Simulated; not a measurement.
# LuB, B3LYP: a self-consistent calculation at fixed positions

Program: an electronic-structure code (development build), plane waves with its own PAW datasets. The system is an isolated atom, molecule or cluster in a periodic box.

## Input

Lengths are in Å, energies in eV and positions fractional. Keys for the starting density, mixing and convergence are left out.

```yaml
crystal:
  lattice:
    - [11.287137, 0.0, 0.0]
    - [0.0, 9.559317, 0.0]
    - [0.0, 0.0, 10.524888]
  atoms:
    - { symbol: Lu, position: [0.408640502, 0.473223581, 0.564047394], spin: 1.0 }
    - { symbol: B, position: [0.591359498, 0.526776419, 0.435952606], spin: 0.0 }
kpoints:
  mp_grid: { grid: [1, 1, 1], shift: [0, 0, 0] }
magnetization:
  spin_polarized: true
scf:
  occupations: { method: fermi_dirac }
hamiltonian:
  pseudopotentials: { kind: paw }
  xc: b3lyp
basis:
  ecutwfc: 420
total_charge: 1
```

## Result

- Free energy: -14890.0553 eV per cell, -7445.0277 eV per atom (its zero depends on the PAW datasets)
- Energy extrapolated to zero smearing: -14890.0552 eV per cell
- Valence electrons: 27
- k-points at the start of the run: 1
- Spin: collinear
- Total spin moment of the cell: about 1.0 μB

Electrons near each atom are the smooth valence density's integral over a sphere (radii in Å: Lu 1.40, B 1.15). The spheres may overlap, only waves up to 11 Å⁻¹ are summed, and the values aren't ionic charges. The spin moments are the program's own, from other spheres that don't overlap.

| Atom | Electrons | Spin moment, μB |
|---|---|---|
| Lu 1 | 22.54 | 0.07 |
| B 2 | 2.02 | 0.71 |

Long-wave Fourier components of the smooth valence density, as its integral over the cell times exp(-iG·r), in electrons:

| h k l | d, Å | Re | Im |
|---|---|---|---|
| 1 0 0 | 11.287 | -22.0 | -11.1 |
| 0 0 1 | 10.525 | -24.0 | 7.99 |
| 0 1 0 | 9.559 | -25.4 | -3.41 |
| 1 0 1 | 7.698 | 24.9 | 3.40 |
| 1 0 -1 | 7.698 | 14.2 | 16.5 |
| 1 1 0 | 7.295 | 18.5 | 13.4 |
| 1 -1 0 | 7.295 | 22.9 | 7.86 |
| 0 1 1 | 7.076 | 24.2 | -4.60 |
| 0 1 -1 | 7.076 | 21.0 | 10.7 |
| 1 1 1 | 5.995 | -22.8 | -6.45 |
| 1 1 -1 | 5.995 | -10.1 | -17.6 |
| 1 -1 1 | 5.995 | -24.2 | -0.07 |
| 1 -1 -1 | 5.995 | -16.7 | -14.1 |
| 2 0 0 | 5.644 | 9.94 | 17.5 |

This state isn't known to be the ground state.
